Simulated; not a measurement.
# Sc8As7, PBE: a self-consistent calculation at fixed positions

Program: an electronic-structure code (development build), plane waves with its own PAW datasets. The cell is a crystal's, with a point defect. It was generated, and needn't be a real material.

## Input

Lengths are in Å, energies in eV and positions fractional. Keys for the starting density, mixing and convergence are left out.

```yaml
crystal:
  lattice:
    - [0.054245, 5.764033, 5.72705]
    - [8.39163, 0.117734, 2.827158]
    - [5.618769, 0.054559, -5.727364]
  atoms:
    - { symbol: Sc, position: [0.512308, 0.261246, 0.123483] }
    - { symbol: Sc, position: [0.98385, 0.260528, 0.109968] }
    - { symbol: Sc, position: [0.517443, 0.239671, 0.637002] }
    - { symbol: Sc, position: [0.502952, 0.745982, 0.367402] }
    - { symbol: Sc, position: [0.00637, 0.251258, 0.627017] }
    - { symbol: Sc, position: [0.000879, 0.760147, 0.376878] }
    - { symbol: Sc, position: [0.516968, 0.739711, 0.878973] }
    - { symbol: Sc, position: [0.01193, 0.742691, 0.895433] }
    - { symbol: As, position: [0.99669, 0.003906, 0.000348] }
    - { symbol: As, position: [0.497467, 0.00539, 0.000856] }
    - { symbol: As, position: [0.995278, 0.013425, 0.496803] }
    - { symbol: As, position: [0.009481, 0.4969, 0.244913] }
    - { symbol: As, position: [0.492291, 0.496626, 0.244458] }
    - { symbol: As, position: [0.999821, 0.49278, 0.749825] }
    - { symbol: As, position: [0.501447, 0.491571, 0.757792] }
kpoints:
  mp_grid: { grid: [3, 3, 4], shift: [0.0, 0.0, 0.5] }
magnetization:
  spin_polarized: false
scf:
  occupations: { method: fermi_dirac }
  lower_state_search: "off"
hamiltonian:
  pseudopotentials: { kind: paw }
  xc: pbe
basis:
  ecutwfc: 420
```

## Result

- Free energy: -51097.0465 eV per cell, -3406.4698 eV per atom (its zero depends on the PAW datasets)
- Energy extrapolated to zero smearing: -51096.9601 eV per cell
- Valence electrons: 193
- k-points at the start of the run: 18
- Spin: not polarised

Electrons near each atom are the smooth valence density's integral over a sphere (radii in Å: Sc 1.40, As 1.40). The spheres may overlap, only waves up to 11 Å⁻¹ are summed, and the values aren't ionic charges.

| Atom | Electrons |
|---|---|
| Sc 1 | 9.44 |
| Sc 2 | 9.40 |
| Sc 3 | 9.36 |
| Sc 4 | 9.33 |
| Sc 5 | 9.41 |
| Sc 6 | 9.35 |
| Sc 7 | 9.31 |
| Sc 8 | 9.38 |
| As 9 | 14.18 |
| As 10 | 14.13 |
| As 11 | 14.15 |
| As 12 | 14.16 |
| As 13 | 14.19 |
| As 14 | 14.14 |
| As 15 | 14.19 |

Long-wave Fourier components of the smooth valence density, as its integral over the cell times exp(-iG·r), in electrons:

| h k l | d, Å | Re | Im |
|---|---|---|---|
| 1 0 -1 | 6.885 | -13.1 | 0.86 |
| 0 1 1 | 6.835 | 13.3 | 0.25 |
| 1 1 0 | 6.619 | 16.0 | 0.81 |
| 0 1 0 | 6.479 | -15.1 | -3.86 |
| 1 0 0 | 5.745 | 13.4 | 1.85 |
| 0 0 1 | 5.260 | 16.9 | -0.38 |
| 1 -1 -1 | 5.154 | -14.0 | -1.37 |
| 1 1 -1 | 4.378 | -12.8 | 2.78 |
| 0 2 1 | 4.291 | 14.0 | 0.70 |
| 1 -1 -2 | 4.011 | 11.6 | -5.32 |
| 1 2 0 | 3.984 | 11.6 | -2.29 |
| 1 1 1 | 3.900 | -8.75 | -0.70 |
| 2 1 -1 | 3.879 | 9.08 | 0.92 |
| 2 0 -1 | 3.873 | 11.4 | 0.56 |

This state isn't known to be the ground state.
